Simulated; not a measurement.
# SnZrPd2, HSE06: a self-consistent calculation at fixed positions

Program: an electronic-structure code (development build), plane waves with its own PAW datasets. The cell is a known structure type with other elements put in, then strained and with its atoms displaced. It was generated, and needn't be a real material.

## Input

Lengths are in Å, energies in eV and positions fractional. Keys for the starting density, mixing and convergence are left out.

```yaml
crystal:
  lattice:
    - [-0.016542, 3.284704, 3.289816]
    - [2.989415, 0.041399, 3.231875]
    - [3.093447, 3.330794, -0.062633]
  atoms:
    - { symbol: Sn, position: [0.530296, 0.448347, 0.503697] }
    - { symbol: Zr, position: [0.012107, 0.993785, 0.967253] }
    - { symbol: Pd, position: [0.287955, 0.252666, 0.235062] }
    - { symbol: Pd, position: [0.759749, 0.702498, 0.777138] }
kpoints:
  mp_grid: { grid: [3, 3, 3], shift: [0, 0, 0] }
magnetization:
  spin_polarized: false
scf:
  occupations: { method: fermi_dirac }
hamiltonian:
  pseudopotentials: { kind: paw }
  xc: hse06
basis:
  ecutwfc: 420
```

## Result

The hybrid ran on the mesh above. Its free energy and density were then corrected to a 5×5×5 mesh, by adding the change that a PBE run showed between the two meshes.

- Free energy: -24168.0291 eV per cell, -6042.0073 eV per atom (its zero depends on the PAW datasets)
- Valence electrons: 62
- k-points at the start of the run: 14
- Spin: not polarised

Electrons near each atom are the smooth valence density's integral over a sphere (radii in Å: Sn 1.40, Zr 1.40, Pd 1.40). The spheres may overlap, only waves up to 11 Å⁻¹ are summed, and the values aren't ionic charges.

| Atom | Electrons |
|---|---|
| Sn 1 | 12.53 |
| Zr 2 | 10.14 |
| Pd 3 | 17.65 |
| Pd 4 | 17.67 |

Long-wave Fourier components of the smooth valence density, as the integral over the cell of the density times exp(-iG·r), in electrons:

| h k l | d, Å | Re | Im |
|---|---|---|---|
| 0 0 1 | 3.783 | 1.14 | 1.62 |
| 1 0 0 | 3.709 | -4.52 | 1.62 |
| 1 1 1 | 3.683 | 0.71 | 0.03 |
| 0 1 0 | 3.618 | -5.97 | -3.33 |
| 1 1 0 | 3.290 | -9.07 | 1.16 |
| 1 0 1 | 3.286 | -9.53 | 3.70 |
| 0 1 1 | 3.047 | -9.95 | 1.49 |
| 0 1 -1 | 2.326 | 27.1 | 4.58 |
| 2 1 1 | 2.324 | 27.8 | -3.62 |
| 1 0 -1 | 2.279 | 27.0 | -4.05 |
| 1 1 2 | 2.266 | 27.3 | 0.46 |
| 1 -1 0 | 2.204 | 25.0 | -8.17 |
| 1 2 1 | 2.195 | 25.1 | 4.74 |
| 1 1 -1 | 1.997 | -7.59 | -1.73 |

This state isn't known to be the ground state.
